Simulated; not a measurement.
# Ni4O8Fe2, PBE: a self-consistent calculation at fixed positions

Program: an electronic-structure code (development build), plane waves with its own PAW datasets. The cell is a known structure type with other elements put in, then strained and with its atoms displaced. It was generated, and needn't be a real material.

## Input

Lengths are in Å, energies in eV and positions fractional. Keys for the starting density, mixing and convergence are left out.

```yaml
crystal:
  lattice:
    - [0.001416, 4.069986, 3.997384]
    - [4.201782, -0.100757, 4.099557]
    - [4.112987, 4.083364, -0.011963]
  atoms:
    - { symbol: Ni, position: [0.626153, 0.595367, 0.639862] }
    - { symbol: Ni, position: [0.114016, 0.572302, 0.675122] }
    - { symbol: Ni, position: [0.6044, 0.636081, 0.127621] }
    - { symbol: Ni, position: [0.581552, 0.148759, 0.645519] }
    - { symbol: O, position: [0.39676, 0.364356, 0.405764] }
    - { symbol: O, position: [0.321448, 0.902204, 0.878699] }
    - { symbol: O, position: [0.411111, 0.321679, 0.842039] }
    - { symbol: O, position: [0.900074, 0.397096, 0.848392] }
    - { symbol: O, position: [0.788176, 0.391154, 0.388477] }
    - { symbol: O, position: [0.904068, 0.836938, 0.828071] }
    - { symbol: O, position: [0.38914, 0.853906, 0.366522] }
    - { symbol: O, position: [0.881915, 0.895873, 0.355947] }
    - { symbol: Fe, position: [0.960013, 0.002642, 0.012267] }
    - { symbol: Fe, position: [0.28209, 0.283914, 0.206693] }
kpoints:
  mp_grid: { grid: [4, 4, 4], shift: [0.5, 0.0, 0.5] }
magnetization:
  spin_polarized: false
scf:
  occupations: { method: fermi_dirac }
  lower_state_search: "off"
hamiltonian:
  pseudopotentials: { kind: paw }
  xc: pbe
basis:
  ecutwfc: 420
```

## Result

- Free energy: -36844.9481 eV per cell, -2631.7820 eV per atom (its zero depends on the PAW datasets)
- Energy extrapolated to zero smearing: -36844.7164 eV per cell
- Valence electrons: 152
- k-points at the start of the run: 32
- Spin: not polarised

Electrons near each atom are the smooth valence density's integral over a sphere (radii in Å: Ni 1.38, O 0.95, Fe 1.40). The spheres may overlap, only waves up to 11 Å⁻¹ are summed, and the values aren't ionic charges.

| Atom | Electrons |
|---|---|
| Ni 1 | 17.81 |
| Ni 2 | 19.30 |
| Ni 3 | 18.18 |
| Ni 4 | 19.73 |
| O 5 | 5.75 |
| O 6 | 5.67 |
| O 7 | 6.02 |
| O 8 | 5.85 |
| O 9 | 5.67 |
| O 10 | 5.67 |
| O 11 | 5.55 |
| O 12 | 5.65 |
| Fe 13 | 17.31 |
| Fe 14 | 16.00 |

Long-wave Fourier components of the smooth valence density, as its integral over the cell times exp(-iG·r), in electrons:

| h k l | d, Å | Re | Im |
|---|---|---|---|
| 0 1 0 | 4.861 | -17.0 | 1.27 |
| 0 0 1 | 4.724 | -1.65 | 15.6 |
| 1 1 1 | 4.705 | -11.3 | -12.7 |
| 1 0 0 | 4.701 | -16.2 | 8.85 |
| 0 1 1 | 4.155 | 10.7 | -2.74 |
| 1 0 1 | 4.125 | 7.78 | 1.52 |
| 1 1 0 | 4.053 | -1.25 | 7.68 |
| 1 -1 0 | 2.958 | 23.6 | -7.32 |
| 1 2 1 | 2.933 | 21.0 | 2.58 |
| 0 1 -1 | 2.932 | 18.1 | 9.85 |
| 1 1 2 | 2.898 | 23.1 | -3.39 |
| 1 0 -1 | 2.870 | 21.0 | -7.33 |
| 2 1 1 | 2.852 | 22.1 | -2.37 |
| 0 2 1 | 2.534 | 22.9 | 23.2 |

This state isn't known to be the ground state.
